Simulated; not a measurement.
# V4O10Na2, PBE: a self-consistent calculation at fixed positions

Program: an electronic-structure code (development build), plane waves with its own PAW datasets. The cell matches entry 2007864 of the Crystallography Open Database, at 1.000 times its volume per atom.

## Input

Lengths are in Å, energies in eV and positions fractional. Keys for the starting density, mixing and convergence are left out.

```yaml
crystal:
  lattice:
    - [11.311, 0.0, 0.0]
    - [0.0, 3.61, 0.0]
    - [0.0, 0.0, 4.8]
  atoms:
    - { symbol: V, position: [0.09788, 0.75, 0.60781], spin: 2.0 }
    - { symbol: V, position: [0.40212, 0.75, 0.60781], spin: 2.0 }
    - { symbol: V, position: [0.59788, 0.25, 0.39219], spin: 2.0 }
    - { symbol: V, position: [0.90212, 0.25, 0.39219], spin: 2.0 }
    - { symbol: O, position: [0.25, 0.75, 0.4805], spin: 0.0 }
    - { symbol: O, position: [0.75, 0.25, 0.5195], spin: 0.0 }
    - { symbol: O, position: [0.11452, 0.75, 0.94197], spin: 0.0 }
    - { symbol: O, position: [0.38548, 0.75, 0.94197], spin: 0.0 }
    - { symbol: O, position: [0.61452, 0.25, 0.05803], spin: 0.0 }
    - { symbol: O, position: [0.88548, 0.25, 0.05803], spin: 0.0 }
    - { symbol: O, position: [0.07302, 0.25, 0.48769], spin: 0.0 }
    - { symbol: O, position: [0.42698, 0.25, 0.48769], spin: 0.0 }
    - { symbol: O, position: [0.57302, 0.75, 0.51231], spin: 0.0 }
    - { symbol: O, position: [0.92698, 0.75, 0.51231], spin: 0.0 }
    - { symbol: Na, position: [0.25, 0.25, 0.1408], spin: 0.0 }
    - { symbol: Na, position: [0.75, 0.75, 0.8592], spin: 0.0 }
kpoints:
  mp_grid: { grid: [2, 5, 4], shift: [0.0, 0.0, 0.5] }
magnetization:
  spin_polarized: true
scf:
  occupations: { method: fermi_dirac }
hamiltonian:
  pseudopotentials: { kind: paw }
  xc: pbe
basis:
  ecutwfc: 420
```

## Result

- Free energy: -20309.7406 eV per cell, -1269.3588 eV per atom (its zero depends on the PAW datasets)
- Energy extrapolated to zero smearing: -20309.6966 eV per cell
- Valence electrons: 130
- k-points at the start of the run: 12
- Spin: collinear
- Total spin moment of the cell: about 1.8 μB

Electrons near each atom are the smooth valence density's integral over a sphere (radii in Å: V 1.40, O 0.95, Na 1.40). The spheres may overlap, only waves up to 11 Å⁻¹ are summed, and the values aren't ionic charges. The spin moments are the program's own, from other spheres that don't overlap.

| Atom | Electrons | Spin moment, μB |
|---|---|---|
| V 1 | 14.11 | 0.32 |
| V 2 | 14.11 | 0.32 |
| V 3 | 14.11 | 0.32 |
| V 4 | 14.11 | 0.32 |
| O 5 | 5.75 | -0.05 |
| O 6 | 5.75 | -0.05 |
| O 7 | 5.71 | -0.03 |
| O 8 | 5.71 | -0.03 |
| O 9 | 5.71 | -0.03 |
| O 10 | 5.71 | -0.03 |
| O 11 | 5.77 | 0.01 |
| O 12 | 5.77 | 0.01 |
| O 13 | 5.77 | 0.01 |
| O 14 | 5.77 | 0.01 |
| Na 15 | 8.29 | 0.00 |
| Na 16 | 8.29 | 0.00 |

Long-wave Fourier components of the smooth valence density, as its integral over the cell times exp(-iG·r), in electrons:

| h k l | d, Å | Re | Im |
|---|---|---|---|
| 2 0 0 | 5.655 | 4.06 | 0.00 |
| 0 0 1 | 4.800 | -34.9 | 0.00 |
| 1 0 1 | 4.419 | 5.88 | 0.00 |
| 1 0 -1 | 4.419 | -5.88 | 0.00 |
| 2 0 1 | 3.660 | -18.3 | 0.00 |
| 2 0 -1 | 3.660 | -18.3 | 0.00 |
| 1 1 0 | 3.439 | 20.4 | 0.00 |
| 1 -1 0 | 3.439 | -20.4 | 0.00 |
| 3 0 1 | 2.965 | 35.0 | 0.00 |
| 3 0 -1 | 2.965 | -35.0 | 0.00 |
| 0 1 1 | 2.885 | -36.9 | 0.00 |
| 0 1 -1 | 2.885 | 36.9 | 0.00 |
| 4 0 0 | 2.828 | -23.7 | 0.00 |
| 1 1 1 | 2.796 | -12.6 | 0.00 |

This state isn't known to be the ground state.
